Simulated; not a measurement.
# CaSrTi2O6, r2SCANh: a self-consistent calculation at fixed positions

Program: an electronic-structure code (development build), plane waves with its own PAW datasets. The cell is a crystal's, with a point defect. It was generated, and needn't be a real material.

## Input

Lengths are in Å, energies in eV and positions fractional. Keys for the starting density, mixing and convergence are left out.

```yaml
crystal:
  lattice:
    - [0.063434, 5.97965, -0.061434]
    - [5.589386, 0.063434, -0.13992]
    - [2.925436, 3.065021, -4.088459]
  atoms:
    - { symbol: Ca, position: [0.741284, 0.269899, 0.47512] }
    - { symbol: Sr, position: [0.275602, 0.746598, 0.455764] }
    - { symbol: Ti, position: [0.004431, 0.011634, 0.983375] }
    - { symbol: Ti, position: [0.518362, 0.542577, 0.973434] }
    - { symbol: O, position: [0.272369, 0.24922, 0.465668] }
    - { symbol: O, position: [0.779099, 0.770496, 0.481717] }
    - { symbol: O, position: [0.708397, 0.261127, 0.002303] }
    - { symbol: O, position: [0.210332, 0.287031, 0.986663] }
    - { symbol: O, position: [0.269294, 0.758831, 0.03453] }
    - { symbol: O, position: [0.788307, 0.762797, 0.977462] }
kpoints:
  mp_grid: { grid: [2, 3, 3], shift: [0, 0, 0] }
magnetization:
  spin_polarized: false
scf:
  occupations: { method: fermi_dirac, width: 0.0192 }
hamiltonian:
  pseudopotentials: { kind: paw }
  xc: r2scanh
basis:
  ecutwfc: 500
```

## Result

The hybrid ran on the mesh above. Its free energy and density were then corrected to a 4×4×5 mesh, by adding the change that an r2SCAN run showed between the two meshes.

- Free energy: -13811.0005 eV per cell, -1381.1001 eV per atom (its zero depends on the PAW datasets)
- Valence electrons: 80
- k-points at the start of the run: 10
- Spin: not polarised

Electrons near each atom are the smooth valence density's integral over a sphere (radii in Å: Ca 1.40, Sr 1.40, Ti 1.40, O 0.95). The spheres may overlap, only waves up to 11 Å⁻¹ are summed, and the values aren't ionic charges.

| Atom | Electrons |
|---|---|
| Ca 1 | 8.22 |
| Sr 2 | 8.02 |
| Ti 3 | 11.25 |
| Ti 4 | 11.66 |
| O 5 | 5.71 |
| O 6 | 5.72 |
| O 7 | 5.70 |
| O 8 | 5.66 |
| O 9 | 5.74 |
| O 10 | 5.72 |

Long-wave Fourier components of the smooth valence density, as its integral over the cell times exp(-iG·r), in electrons:

| h k l | d, Å | Re | Im |
|---|---|---|---|
| 1 0 1 | 4.829 | -0.89 | 0.31 |
| 1 0 0 | 4.735 | -0.66 | 1.15 |
| 0 1 1 | 4.683 | 0.40 | 1.67 |
| 0 1 0 | 4.470 | -0.94 | 1.25 |
| 1 1 1 | 4.124 | 14.1 | -4.62 |
| 1 -1 0 | 4.038 | 14.3 | 0.78 |
| 0 0 1 | 3.983 | 14.7 | -2.21 |
| 2 0 1 | 2.989 | 16.8 | -1.47 |
| 1 1 2 | 2.940 | 13.7 | 0.11 |
| 1 -1 -1 | 2.868 | 14.1 | -1.79 |
| 1 -1 1 | 2.805 | 13.2 | 6.79 |
| 1 1 0 | 2.795 | 13.9 | -0.88 |
| 0 2 1 | 2.792 | 13.9 | 2.28 |
| 2 1 2 | 2.554 | -9.36 | 3.04 |

This state isn't known to be the ground state.
